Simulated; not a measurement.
# N2Au2S4Cs2, PBE with spin-orbit coupling: a self-consistent calculation at fixed positions

Program: an electronic-structure code (development build), plane waves with its own PAW datasets. The cell is a known structure type with other elements put in, then strained and with its atoms displaced. It was generated, and needn't be a real material.

## Input

Lengths are in Å, energies in eV and positions fractional. Keys for the starting density, mixing and convergence are left out.

```yaml
crystal:
  lattice:
    - [6.407749, -0.056705, 0.025745]
    - [3.264406, -6.574966, -0.067184]
    - [-0.023608, -0.068771, -5.772629]
  atoms:
    - { symbol: "N", position: [0.751375, 0.019698, 0.51506] }
    - { symbol: "N", position: [0.254267, 0.992093, 0.546948] }
    - { symbol: Au, position: [0.486882, 0.951344, 0.008513] }
    - { symbol: Au, position: [0.004019, 0.983405, 0.033663] }
    - { symbol: S, position: [0.611413, 0.798452, 0.686581] }
    - { symbol: S, position: [0.902132, 0.223865, 0.710664] }
    - { symbol: S, position: [0.406449, 0.244797, 0.308137] }
    - { symbol: S, position: [0.133454, 0.786959, 0.271848] }
    - { symbol: Cs, position: [0.248017, 0.506347, 0.750775] }
    - { symbol: Cs, position: [0.775836, 0.463687, 0.235667] }
kpoints:
  mp_grid: { grid: [3, 3, 3], shift: [0.5, 0.0, 0.0] }
magnetization:
  noncollinear: true
  spin_orbit: true
scf:
  occupations: { method: fermi_dirac }
hamiltonian:
  pseudopotentials: { kind: paw_fr }
  xc: pbe
basis:
  ecutwfc: 420
```

## Result

- Free energy: -42091.4536 eV per cell, -4209.1454 eV per atom (its zero depends on the PAW datasets)
- Energy extrapolated to zero smearing: -42091.3501 eV per cell
- Valence electrons: 90
- k-points at the start of the run: 14
- Spin: spinor wavefunctions, with every site's spin moment under 0.01 μB

Electrons near each atom are the smooth valence density's integral over a sphere (radii in Å: N 1.02, Au 1.40, S 1.32, Cs 1.40). The spheres may overlap, only waves up to 11 Å⁻¹ are summed, and the values aren't ionic charges.

| Atom | Electrons |
|---|---|
| N 1 | 4.19 |
| N 2 | 4.23 |
| Au 3 | 17.90 |
| Au 4 | 18.42 |
| S 5 | 5.33 |
| S 6 | 5.16 |
| S 7 | 5.05 |
| S 8 | 6.13 |
| Cs 9 | 6.71 |
| Cs 10 | 6.72 |

Long-wave Fourier components of the smooth valence density, as its integral over the cell times exp(-iG·r), in electrons:

| h k l | d, Å | Re | Im |
|---|---|---|---|
| 0 1 0 | 6.544 | 32.4 | 4.90 |
| 1 1 0 | 5.796 | 3.24 | -4.70 |
| 0 0 1 | 5.771 | 19.0 | -2.85 |
| 1 0 0 | 5.713 | 0.49 | -2.28 |
| 0 1 1 | 4.382 | 19.2 | 4.92 |
| 0 1 -1 | 4.277 | 19.7 | 8.32 |
| 1 0 -1 | 4.098 | 0.01 | 0.64 |
| 1 1 1 | 4.096 | 1.54 | -8.79 |
| 1 1 -1 | 4.083 | 0.58 | -0.72 |
| 1 0 1 | 4.024 | 1.82 | -3.71 |
| 1 2 0 | 3.637 | 3.28 | -7.02 |
| 1 -1 0 | 3.576 | -2.53 | 1.88 |
| 0 2 0 | 3.272 | 25.0 | 12.5 |
| 2 1 0 | 3.203 | 34.2 | 3.46 |

A later search on this cell and these settings reached a state 16 meV per atom lower, so the state above isn't the ground state.
